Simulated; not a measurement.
# Hg4Br4Ag, r2SCAN: a self-consistent calculation at fixed positions

Program: an electronic-structure code (development build), plane waves with its own PAW datasets. The cell is a crystal's, with a point defect. It was generated, and needn't be a real material.

## Input

Lengths are in Å, energies in eV and positions fractional. Keys for the starting density, mixing and convergence are left out.

```yaml
crystal:
  lattice:
    - [-2.421004, 2.361004, 5.530874]
    - [4.906095, -0.054624, 0.049747]
    - [2.311756, 6.941948, -5.517542]
  atoms:
    - { symbol: Hg, position: [0.168453, 0.101464, 0.944717] }
    - { symbol: Hg, position: [0.653787, 0.129548, 0.437459] }
    - { symbol: Hg, position: [0.32786, 0.869458, 0.55733] }
    - { symbol: Hg, position: [0.815585, 0.861115, 0.050506] }
    - { symbol: Br, position: [0.026296, 0.352556, 0.324756] }
    - { symbol: Br, position: [0.532684, 0.35214, 0.831514] }
    - { symbol: Br, position: [0.452491, 0.616085, 0.198523] }
    - { symbol: Br, position: [0.943925, 0.618891, 0.689429] }
    - { symbol: Ag, position: [0.380925, 0.773668, 0.849328] }
kpoints:
  mp_grid: { grid: [3, 4, 2], shift: [0.0, 0.0, 0.5] }
magnetization:
  spin_polarized: false
scf:
  occupations: { method: fermi_dirac }
  lower_state_search: "off"
hamiltonian:
  pseudopotentials: { kind: paw }
  xc: r2scan
basis:
  ecutwfc: 500
```

## Result

- Free energy: -74088.4001 eV per cell, -8232.0445 eV per atom (its zero depends on the PAW datasets)
- Energy extrapolated to zero smearing: -74088.3524 eV per cell
- Valence electrons: 127
- k-points at the start of the run: 12
- Spin: not polarised

Electrons near each atom are the smooth valence density's integral over a sphere (radii in Å: Hg 1.40, Br 1.40, Ag 1.40). The spheres may overlap, only waves up to 11 Å⁻¹ are summed, and the values aren't ionic charges.

| Atom | Electrons |
|---|---|
| Hg 1 | 18.62 |
| Hg 2 | 18.56 |
| Hg 3 | 18.65 |
| Hg 4 | 18.58 |
| Br 5 | 6.04 |
| Br 6 | 6.16 |
| Br 7 | 6.04 |
| Br 8 | 6.08 |
| Ag 9 | 18.19 |

Long-wave Fourier components of the smooth valence density, as its integral over the cell times exp(-iG·r), in electrons:

| h k l | d, Å | Re | Im |
|---|---|---|---|
| 0 0 1 | 8.569 | 10.9 | 14.2 |
| 1 0 0 | 5.801 | -14.9 | -11.2 |
| 1 0 -1 | 5.551 | -9.47 | 3.15 |
| 0 1 0 | 4.521 | 34.6 | 17.1 |
| 1 -1 -1 | 4.452 | 40.1 | 14.0 |
| 1 0 1 | 4.294 | 37.6 | -11.9 |
| 0 0 2 | 4.285 | 30.5 | 17.6 |
| 1 -1 0 | 4.283 | -13.1 | 5.76 |
| 0 1 1 | 4.235 | -10.9 | 13.8 |
| 1 0 -2 | 4.003 | -6.04 | 13.9 |
| 0 1 -1 | 3.798 | 15.8 | 7.69 |
| 1 -1 -2 | 3.685 | 10.6 | 5.57 |
| 1 -1 1 | 3.414 | 55.3 | -4.57 |
| 0 1 2 | 3.337 | 54.0 | 1.98 |

This state isn't known to be the ground state.
